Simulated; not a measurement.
# O4VBrBi2, r2SCAN +U: a self-consistent calculation at fixed positions

Program: an electronic-structure code (development build), plane waves with its own PAW datasets. The cell is a known structure type with other elements put in, at an estimated volume. It was generated, and needn't be a real material.

## Input

Lengths are in Å, energies in eV and positions fractional. Keys for the starting density, mixing and convergence are left out.

```yaml
crystal:
  lattice:
    - [3.849384, 0.0, 0.0]
    - [0.0, 3.849384, 0.0]
    - [0.0, 0.0, 8.862931]
  atoms:
    - { symbol: O, position: [0.5, 0.0, 0.839] }
    - { symbol: O, position: [0.0, 0.5, 0.839] }
    - { symbol: O, position: [0.5, 0.0, 0.161] }
    - { symbol: O, position: [0.0, 0.5, 0.161] }
    - { symbol: V, position: [0.0, 0.0, 0.0] }
    - { symbol: Br, position: [0.0, 0.0, 0.5] }
    - { symbol: Bi, position: [0.5, 0.5, 0.7166] }
    - { symbol: Bi, position: [0.5, 0.5, 0.2834] }
kpoints:
  mp_grid: { grid: [5, 5, 2], shift: [0.5, 0.5, 0.0] }
magnetization:
  spin_polarized: true
scf:
  occupations: { method: gaussian, width: 0.1281 }
hamiltonian:
  pseudopotentials: { kind: paw }
  xc: r2scan
  hubbard:
    projectors: all-electron-ortho-atomic
    sites: [{ species: V, l: d, u_eff: 4.28 }, { species: O, l: p, u_eff: 0.0 }]
    v: [{ species: [V, O], l: [d, p], v: 0.91, r_cut: 2.875 }]
basis:
  ecutwfc: 500
```

## Result

- Free energy: -32806.5267 eV per cell, -4100.8158 eV per atom (its zero depends on the PAW datasets)
- Energy extrapolated to zero smearing: -32806.5267 eV per cell
- Valence electrons: 74
- k-points at the start of the run: 26 (the crystal's symmetry wasn't imposed)
- Spin: collinear
- Total spin moment of the cell: about 2.0 μB

Electrons near each atom are the smooth valence density's integral over a sphere (radii in Å: O 0.95, V 1.40, Br 1.40, Bi 1.40). The spheres may overlap, only waves up to 11 Å⁻¹ are summed, and the values aren't ionic charges. The spin moments are the program's own, from other spheres that don't overlap.

| Atom | Electrons | Spin moment, μB |
|---|---|---|
| O 1 | 5.68 | -0.05 |
| O 2 | 5.68 | -0.05 |
| O 3 | 5.68 | -0.05 |
| O 4 | 5.68 | -0.05 |
| V 5 | 11.36 | 1.90 |
| Br 6 | 6.15 | 0.00 |
| Bi 7 | 12.76 | 0.00 |
| Bi 8 | 12.76 | 0.00 |

Long-wave Fourier components of the smooth valence density, as its integral over the cell times exp(-iG·r), in electrons:

| h k l | d, Å | Re | Im |
|---|---|---|---|
| 0 0 1 | 8.863 | 12.4 | 0.00 |
| 0 0 2 | 4.431 | -14.0 | 0.00 |
| 0 1 0 | 3.849 | -5.82 | 0.00 |
| 1 0 0 | 3.849 | -5.82 | 0.00 |
| 0 1 1 | 3.531 | 9.19 | 0.00 |
| 0 1 -1 | 3.531 | 9.19 | 0.00 |
| 1 0 1 | 3.531 | 9.19 | 0.00 |
| 1 0 -1 | 3.531 | 9.19 | 0.00 |
| 0 0 3 | 2.954 | -3.36 | 0.00 |
| 0 1 2 | 2.906 | 24.4 | 0.00 |
| 0 1 -2 | 2.906 | 24.4 | 0.00 |
| 1 0 2 | 2.906 | 24.4 | 0.00 |
| 1 0 -2 | 2.906 | 24.4 | 0.00 |
| 1 1 0 | 2.722 | 7.15 | 0.00 |

This state isn't known to be the ground state.
